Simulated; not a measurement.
# Y4V2Si4C2, a composed functional: a self-consistent calculation at fixed positions

Program: an electronic-structure code (development build), plane waves with its own PAW datasets. The cell is a known structure type with other elements put in, at an estimated volume. It was generated, and needn't be a real material.

## Input

Lengths are in Å, energies in eV and positions fractional. Keys for the starting density, mixing and convergence are left out.

```yaml
crystal:
  lattice:
    - [6.920718, 0.0, 0.0]
    - [0.0, 6.920718, 0.0]
    - [0.0, 0.0, 4.177018]
  atoms:
    - { symbol: "Y", position: [0.17653, 0.67653, 0.5] }
    - { symbol: "Y", position: [0.32347, 0.17653, 0.5] }
    - { symbol: "Y", position: [0.82347, 0.32347, 0.5] }
    - { symbol: "Y", position: [0.67653, 0.82347, 0.5] }
    - { symbol: V, position: [0.0, 0.0, 0.0] }
    - { symbol: V, position: [0.5, 0.5, 0.0] }
    - { symbol: Si, position: [0.62546, 0.12546, 0.0] }
    - { symbol: Si, position: [0.87454, 0.62546, 0.0] }
    - { symbol: Si, position: [0.37454, 0.87454, 0.0] }
    - { symbol: Si, position: [0.12546, 0.37454, 0.0] }
    - { symbol: C, position: [0.0, 0.0, 0.5] }
    - { symbol: C, position: [0.5, 0.5, 0.5] }
kpoints:
  mp_grid: { grid: [3, 3, 4], shift: [0.0, 0.0, 0.0] }
magnetization:
  spin_polarized: false
scf:
  occupations: { method: methfessel_paxton, width: 0.0482 }
  lower_state_search: "off"
hamiltonian:
  pseudopotentials: { kind: paw }
  xc:
    exchange: { pbe: { weight: 1.0, kappa: 0.663, mu: 0.225 } }
    correlation: pbesol
basis:
  ecutwfc: 420
```

## Result

- Free energy: -24319.5682 eV per cell, -2026.6307 eV per atom (its zero depends on the PAW datasets)
- Energy extrapolated to zero smearing: -24319.5682 eV per cell
- Valence electrons: 94
- k-points at the start of the run: 9
- Spin: not polarised

Electrons near each atom are the smooth valence density's integral over a sphere (radii in Å: Y 1.40, V 1.40, Si 1.40, C 1.06). The spheres may overlap, only waves up to 11 Å⁻¹ are summed, and the values aren't ionic charges.

| Atom | Electrons |
|---|---|
| Y 1 | 9.06 |
| Y 2 | 9.06 |
| Y 3 | 9.06 |
| Y 4 | 9.06 |
| V 5 | 12.31 |
| V 6 | 12.31 |
| Si 7 | 3.49 |
| Si 8 | 3.49 |
| Si 9 | 3.49 |
| Si 10 | 3.49 |
| C 11 | 3.70 |
| C 12 | 3.70 |

Long-wave Fourier components of the smooth valence density, as its integral over the cell times exp(-iG·r), in electrons:

| h k l | d, Å | Re | Im |
|---|---|---|---|
| 1 1 0 | 4.894 | 16.8 | 0.00 |
| 1 -1 0 | 4.894 | 16.8 | 0.00 |
| 0 0 1 | 4.177 | -6.44 | 0.00 |
| 0 2 0 | 3.460 | 8.89 | 0.00 |
| 2 0 0 | 3.460 | 8.89 | 0.00 |
| 1 1 1 | 3.177 | 14.2 | 0.00 |
| 1 1 -1 | 3.177 | 14.2 | 0.00 |
| 1 -1 1 | 3.177 | 14.2 | 0.00 |
| 1 -1 -1 | 3.177 | 14.2 | 0.00 |
| 1 2 0 | 3.095 | -12.1 | 0.00 |
| 1 -2 0 | 3.095 | 12.1 | 0.00 |
| 2 1 0 | 3.095 | 12.1 | 0.00 |
| 2 -1 0 | 3.095 | -12.1 | 0.00 |
| 0 2 1 | 2.665 | 21.9 | 0.00 |

This state isn't known to be the ground state.
